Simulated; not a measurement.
# PIr3B2, PBE0: a self-consistent calculation at fixed positions

Program: an electronic-structure code (development build), plane waves with its own PAW datasets. The cell is a known structure type with other elements put in, then strained and with its atoms displaced. It was generated, and needn't be a real material.

## Input

Lengths are in Å, energies in eV and positions fractional. Keys for the starting density, mixing and convergence are left out.

```yaml
crystal:
  lattice:
    - [5.322132, -0.004618, 0.057279]
    - [-2.665065, 4.593409, -0.055009]
    - [0.031376, -0.016679, 2.895405]
  atoms:
    - { symbol: P, position: [0.971525, 0.983925, 0.003611] }
    - { symbol: Ir, position: [0.480921, 0.982432, 0.409113], spin: 1.0 }
    - { symbol: Ir, position: [0.466334, 0.470637, 0.522123], spin: 1.0 }
    - { symbol: Ir, position: [0.022179, 0.506157, 0.416343], spin: 1.0 }
    - { symbol: B, position: [0.292622, 0.6873, 0.94674] }
    - { symbol: B, position: [0.698935, 0.322154, 0.966494] }
kpoints:
  mp_grid: { grid: [2, 2, 4], shift: [0, 0, 0] }
magnetization:
  spin_polarized: true
scf:
  occupations: { method: fermi_dirac }
hamiltonian:
  pseudopotentials: { kind: paw }
  xc: pbe0
basis:
  ecutwfc: 420
```

## Result

The hybrid ran on the mesh above. Its free energy and density were then corrected to a 4×4×6 mesh, by adding the change that a PBE run showed between the two meshes.

- Free energy: -36867.6155 eV per cell, -6144.6026 eV per atom (its zero depends on the PAW datasets)
- Valence electrons: 62
- k-points at the start of the run: 12
- Spin: collinear, with every site's spin moment under 0.01 μB

Electrons near each atom are the smooth valence density's integral over a sphere (radii in Å: P 1.39, Ir 1.40, B 1.15). The spheres may overlap, only waves up to 11 Å⁻¹ are summed, and the values aren't ionic charges.

| Atom | Electrons |
|---|---|
| P 1 | 4.01 |
| Ir 2 | 16.79 |
| Ir 3 | 16.33 |
| Ir 4 | 17.04 |
| B 5 | 4.23 |
| B 6 | 3.45 |

Long-wave Fourier components of the smooth valence density, as its integral over the cell times exp(-iG·r), in electrons:

| h k l | d, Å | Re | Im |
|---|---|---|---|
| 1 -1 0 | 4.607 | -13.3 | 1.65 |
| 1 0 0 | 4.601 | -11.2 | -5.79 |
| 0 1 0 | 4.591 | -11.8 | -0.05 |
| 0 0 1 | 2.895 | -21.9 | -8.07 |
| 2 -1 0 | 2.661 | -5.37 | 1.66 |
| 1 -2 0 | 2.655 | -5.39 | 1.91 |
| 1 1 0 | 2.651 | -5.82 | 3.23 |
| 1 -1 1 | 2.478 | 5.36 | 8.23 |
| 1 0 1 | 2.465 | 7.06 | 2.59 |
| 0 1 -1 | 2.461 | 7.27 | 2.16 |
| 0 1 1 | 2.436 | 8.56 | -1.05 |
| 1 0 -1 | 2.436 | 8.36 | 4.42 |
| 1 -1 -1 | 2.425 | 4.64 | -9.69 |
| 2 -2 0 | 2.304 | 22.3 | -0.86 |

This state isn't known to be the ground state.
